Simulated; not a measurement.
# Br6Ir2, PBE0: a self-consistent calculation at fixed positions

Program: an electronic-structure code (development build), plane waves with its own PAW datasets. The cell is strained, with displaced atoms. It was generated, and needn't be a real material.

## Input

Lengths are in Å, energies in eV and positions fractional. Keys for the starting density, mixing and convergence are left out.

```yaml
crystal:
  lattice:
    - [6.224418, -0.170921, 0.032509]
    - [3.261155, -5.947004, 0.001616]
    - [1.977315, -0.07116, -6.110861]
  atoms:
    - { symbol: Br, position: [0.424221, 0.661104, 0.241323] }
    - { symbol: Br, position: [0.939091, 0.649619, 0.757339] }
    - { symbol: Br, position: [0.56607, 0.346334, 0.78088] }
    - { symbol: Br, position: [0.063225, 0.336054, 0.230579] }
    - { symbol: Ir, position: [0.180425, 0.672447, 0.993505] }
    - { symbol: Ir, position: [0.846926, 0.323478, 0.992377] }
    - { symbol: Br, position: [0.227524, 0.995549, 0.77755] }
    - { symbol: Br, position: [0.774058, 0.990535, 0.230328] }
kpoints:
  mp_grid: { grid: [2, 2, 2], shift: [0, 0, 0] }
magnetization:
  spin_polarized: false
scf:
  occupations: { method: gaussian, width: 0.14 }
hamiltonian:
  pseudopotentials: { kind: paw }
  xc: pbe0
basis:
  ecutwfc: 420
```

## Result

The hybrid ran on the mesh above. Its free energy and density were then corrected to a 4×3×3 mesh, by adding the change that a PBE run showed between the two meshes.

- Free energy: -40580.5338 eV per cell, -5072.5667 eV per atom (its zero depends on the PAW datasets)
- Valence electrons: 76
- k-points at the start of the run: 8
- Spin: not polarised

Electrons near each atom are the smooth valence density's integral over a sphere (radii in Å: Br 1.40, Ir 1.40). The spheres may overlap, only waves up to 11 Å⁻¹ are summed, and the values aren't ionic charges.

| Atom | Electrons |
|---|---|
| Br 1 | 6.10 |
| Br 2 | 6.08 |
| Br 3 | 6.20 |
| Br 4 | 6.17 |
| Ir 5 | 15.85 |
| Ir 6 | 15.87 |
| Br 7 | 6.14 |
| Br 8 | 6.05 |

Long-wave Fourier components of the smooth valence density, as the integral over the cell of the density times exp(-iG·r), in electrons:

| h k l | d, Å | Re | Im |
|---|---|---|---|
| 0 0 1 | 6.121 | 33.4 | 1.14 |
| 0 1 0 | 5.855 | -14.4 | 0.17 |
| 1 1 0 | 5.395 | 16.9 | -1.32 |
| 1 0 0 | 5.188 | 15.5 | -1.54 |
| 1 1 1 | 4.755 | 14.2 | -0.50 |
| 1 0 1 | 4.596 | 14.5 | -0.72 |
| 0 1 1 | 4.243 | -11.0 | -1.92 |
| 0 1 -1 | 4.220 | -11.3 | 0.18 |
| 1 1 -1 | 3.583 | 13.2 | -1.58 |
| 1 0 -1 | 3.527 | 9.82 | -1.53 |
| 1 2 0 | 3.335 | -21.2 | 1.37 |
| 1 -1 0 | 3.189 | -20.1 | 2.13 |
| 1 2 1 | 3.171 | -2.26 | 0.93 |
| 0 0 2 | 3.061 | 3.27 | 2.43 |

This state isn't known to be the ground state.
